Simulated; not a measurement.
# Se3Hg4, r2SCAN: a self-consistent calculation at fixed positions

Program: an electronic-structure code (development build), plane waves with its own PAW datasets. The cell is a crystal's, with a point defect. It was generated, and needn't be a real material.

## Input

Lengths are in Å, energies in eV and positions fractional. Keys for the starting density, mixing and convergence are left out.

```yaml
crystal:
  lattice:
    - [-6.37452, 3.080596, 3.080169]
    - [3.158689, -3.141763, 6.164362]
    - [3.082062, 2.935178, -0.064979]
  atoms:
    - { symbol: Se, position: [0.131714, 0.19679, 0.592887] }
    - { symbol: Se, position: [0.120626, 0.696744, 0.054097] }
    - { symbol: Se, position: [0.63479, 0.948712, 0.811689] }
    - { symbol: Hg, position: [0.985267, 0.999614, 0.001876] }
    - { symbol: Hg, position: [0.00038, 0.49543, 0.505163] }
    - { symbol: Hg, position: [0.51996, 0.769178, 0.268023] }
    - { symbol: Hg, position: [0.502166, 0.266489, 0.753026] }
kpoints:
  mp_grid: { grid: [3, 3, 5], shift: [0.0, 0.5, 0.0] }
magnetization:
  spin_polarized: false
scf:
  occupations: { method: fermi_dirac }
  lower_state_search: "off"
hamiltonian:
  pseudopotentials: { kind: paw }
  xc: r2scan
basis:
  ecutwfc: 500
```

## Result

- Free energy: -71745.2215 eV per cell, -10249.3174 eV per atom (its zero depends on the PAW datasets)
- Energy extrapolated to zero smearing: -71745.1943 eV per cell
- Valence electrons: 128
- k-points at the start of the run: 23
- Spin: not polarised

Electrons near each atom are the smooth valence density's integral over a sphere (radii in Å: Se 1.40, Hg 1.40). The spheres may overlap, only waves up to 11 Å⁻¹ are summed, and the values aren't ionic charges.

| Atom | Electrons |
|---|---|
| Se 1 | 15.03 |
| Se 2 | 14.99 |
| Se 3 | 15.11 |
| Hg 4 | 18.62 |
| Hg 5 | 18.53 |
| Hg 6 | 18.54 |
| Hg 7 | 18.52 |

Long-wave Fourier components of the smooth valence density, as its integral over the cell times exp(-iG·r), in electrons:

| h k l | d, Å | Re | Im |
|---|---|---|---|
| 0 1 0 | 7.461 | 14.4 | 4.13 |
| 1 0 0 | 7.153 | 11.0 | -5.82 |
| 1 -1 0 | 5.751 | -3.51 | 14.3 |
| 1 1 0 | 4.726 | -14.5 | 8.69 |
| 1 0 -1 | 4.138 | 4.67 | 10.7 |
| 0 0 1 | 4.012 | 4.80 | 15.0 |
| 0 2 0 | 3.731 | -8.86 | -0.41 |
| 1 -1 -1 | 3.696 | -6.43 | -12.2 |
| 0 1 -1 | 3.628 | -9.37 | 10.1 |
| 1 -2 0 | 3.607 | 53.0 | 40.9 |
| 2 0 0 | 3.577 | 54.2 | -37.4 |
| 1 1 -1 | 3.546 | 57.6 | 34.7 |
| 2 -1 0 | 3.501 | -8.77 | -9.15 |
| 0 1 1 | 3.446 | 58.6 | 29.9 |

This state isn't known to be the ground state.
